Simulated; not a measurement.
# Co9Er3, PBE: a self-consistent calculation at fixed positions

Program: an electronic-structure code (development build), plane waves with its own PAW datasets. The cell is strained, with displaced atoms. It was generated, and needn't be a real material.

## Input

Lengths are in Å, energies in eV and positions fractional. Keys for the starting density, mixing and convergence are left out.

```yaml
crystal:
  lattice:
    - [2.200398, 4.244161, -0.122295]
    - [-2.562873, 4.453436, -0.107361]
    - [-2.466299, 1.338929, 7.892141]
  atoms:
    - { symbol: Co, position: [0.503855, 0.992449, 0.500083] }
    - { symbol: Er, position: [0.001289, 0.994846, 0.997308] }
    - { symbol: Co, position: [0.328948, 0.335187, 0.999104] }
    - { symbol: Co, position: [0.661156, 0.675608, 0.995208] }
    - { symbol: Co, position: [0.582837, 0.820792, 0.245529] }
    - { symbol: Co, position: [0.596037, 0.327794, 0.24776] }
    - { symbol: Co, position: [0.082951, 0.32148, 0.254465] }
    - { symbol: Co, position: [0.414478, 0.158938, 0.76194] }
    - { symbol: Co, position: [0.924289, 0.671002, 0.749334] }
    - { symbol: Co, position: [0.400539, 0.675499, 0.745007] }
    - { symbol: Er, position: [0.141419, 0.720401, 0.41239] }
    - { symbol: Er, position: [0.86464, 0.27441, 0.584596] }
kpoints:
  mp_grid: { grid: [5, 5, 3], shift: [0.0, 0.0, 0.0] }
magnetization:
  spin_polarized: false
scf:
  occupations: { method: fermi_dirac }
  lower_state_search: "off"
hamiltonian:
  pseudopotentials: { kind: paw }
  xc: pbe
basis:
  ecutwfc: 420
```

## Result

- Free energy: -82393.4657 eV per cell, -6866.1221 eV per atom (its zero depends on the PAW datasets)
- Energy extrapolated to zero smearing: -82392.3747 eV per cell
- Valence electrons: 219
- k-points at the start of the run: 38
- Spin: not polarised

Electrons near each atom are the smooth valence density's integral over a sphere (radii in Å: Co 1.39, Er 1.40). The spheres may overlap, only waves up to 11 Å⁻¹ are summed, and the values aren't ionic charges.

| Atom | Electrons |
|---|---|
| Co 1 | 16.96 |
| Er 2 | 20.17 |
| Co 3 | 16.90 |
| Co 4 | 16.92 |
| Co 5 | 16.97 |
| Co 6 | 16.96 |
| Co 7 | 17.05 |
| Co 8 | 17.00 |
| Co 9 | 17.08 |
| Co 10 | 16.99 |
| Er 11 | 20.29 |
| Er 12 | 20.29 |

Long-wave Fourier components of the smooth valence density, as its integral over the cell times exp(-iG·r), in electrons:

| h k l | d, Å | Re | Im |
|---|---|---|---|
| 0 0 1 | 7.914 | 2.42 | 0.56 |
| 1 1 0 | 4.303 | -12.6 | -1.76 |
| 0 1 1 | 4.241 | -13.7 | 1.43 |
| 0 1 0 | 4.087 | -0.38 | 2.33 |
| 1 1 1 | 4.000 | -7.05 | 0.48 |
| 0 0 2 | 3.957 | -9.44 | 2.59 |
| 1 0 0 | 3.944 | -12.4 | -1.68 |
| 1 0 -1 | 3.849 | -6.80 | -1.23 |
| 1 1 -1 | 3.593 | 0.50 | 2.82 |
| 0 1 2 | 3.465 | 0.92 | 0.86 |
| 1 0 1 | 3.280 | 0.45 | 0.21 |
| 0 1 -1 | 3.227 | 3.52 | -1.71 |
| 1 0 -2 | 3.121 | -2.43 | 0.54 |
| 1 1 2 | 3.118 | -2.50 | -1.06 |

This state isn't known to be the ground state.
